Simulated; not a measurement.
# Pt4Al4Lu4, r2SCAN: a self-consistent calculation at fixed positions

Program: an electronic-structure code (development build), plane waves with its own PAW datasets. The cell is a known structure type with other elements put in, at an estimated volume. It was generated, and needn't be a real material.

## Input

Lengths are in Å, energies in eV and positions fractional. Keys for the starting density, mixing and convergence are left out.

```yaml
crystal:
  lattice:
    - [7.049398, 0.0, 0.0]
    - [0.0, 4.220224, 0.0]
    - [0.0, 0.0, 7.635855]
  atoms:
    - { symbol: Pt, position: [0.78928, 0.25, 0.38355] }
    - { symbol: Pt, position: [0.71072, 0.75, 0.88355] }
    - { symbol: Pt, position: [0.28928, 0.25, 0.11645] }
    - { symbol: Pt, position: [0.21072, 0.75, 0.61645] }
    - { symbol: Al, position: [0.1446, 0.25, 0.4346] }
    - { symbol: Al, position: [0.3554, 0.75, 0.9346] }
    - { symbol: Al, position: [0.6446, 0.25, 0.0654] }
    - { symbol: Al, position: [0.8554, 0.75, 0.5654] }
    - { symbol: Lu, position: [0.4796, 0.75, 0.3234] }
    - { symbol: Lu, position: [0.0204, 0.25, 0.8234] }
    - { symbol: Lu, position: [0.9796, 0.75, 0.1766] }
    - { symbol: Lu, position: [0.5204, 0.25, 0.6766] }
kpoints:
  mp_grid: { grid: [3, 4, 3], shift: [0.0, 0.0, 0.0] }
magnetization:
  spin_polarized: false
scf:
  occupations: { method: fermi_dirac }
  lower_state_search: "off"
hamiltonian:
  pseudopotentials: { kind: paw }
  xc: r2scan
basis:
  ecutwfc: 500
```

## Result

- Free energy: -111298.4233 eV per cell, -9274.8686 eV per atom (its zero depends on the PAW datasets)
- Energy extrapolated to zero smearing: -111298.3076 eV per cell
- Valence electrons: 184
- k-points at the start of the run: 12
- Spin: not polarised

Electrons near each atom are the smooth valence density's integral over a sphere (radii in Å: Pt 1.40, Al 1.40, Lu 1.40). The spheres may overlap, only waves up to 11 Å⁻¹ are summed, and the values aren't ionic charges.

| Atom | Electrons |
|---|---|
| Pt 1 | 17.23 |
| Pt 2 | 17.23 |
| Pt 3 | 17.23 |
| Pt 4 | 17.23 |
| Al 5 | 2.36 |
| Al 6 | 2.36 |
| Al 7 | 2.36 |
| Al 8 | 2.36 |
| Lu 9 | 22.87 |
| Lu 10 | 22.87 |
| Lu 11 | 22.87 |
| Lu 12 | 22.87 |

Long-wave Fourier components of the smooth valence density, as its integral over the cell times exp(-iG·r), in electrons:

| h k l | d, Å | Re | Im |
|---|---|---|---|
| 1 0 1 | 5.180 | 23.0 | 0.00 |
| 1 0 -1 | 5.180 | 23.0 | 0.00 |
| 0 0 2 | 3.818 | -38.3 | 0.00 |
| 0 1 1 | 3.694 | 32.4 | 0.00 |
| 0 1 -1 | 3.694 | -32.4 | 0.00 |
| 2 0 0 | 3.525 | 27.4 | 0.00 |
| 1 0 2 | 3.357 | -37.2 | 0.00 |
| 1 0 -2 | 3.357 | 37.2 | 0.00 |
| 1 1 1 | 3.272 | -35.9 | 0.00 |
| 1 1 -1 | 3.272 | -35.9 | 0.00 |
| 1 -1 1 | 3.272 | 35.9 | 0.00 |
| 1 -1 -1 | 3.272 | 35.9 | 0.00 |
| 2 0 1 | 3.200 | 29.8 | 0.00 |
| 2 0 -1 | 3.200 | -29.8 | 0.00 |

This state isn't known to be the ground state.
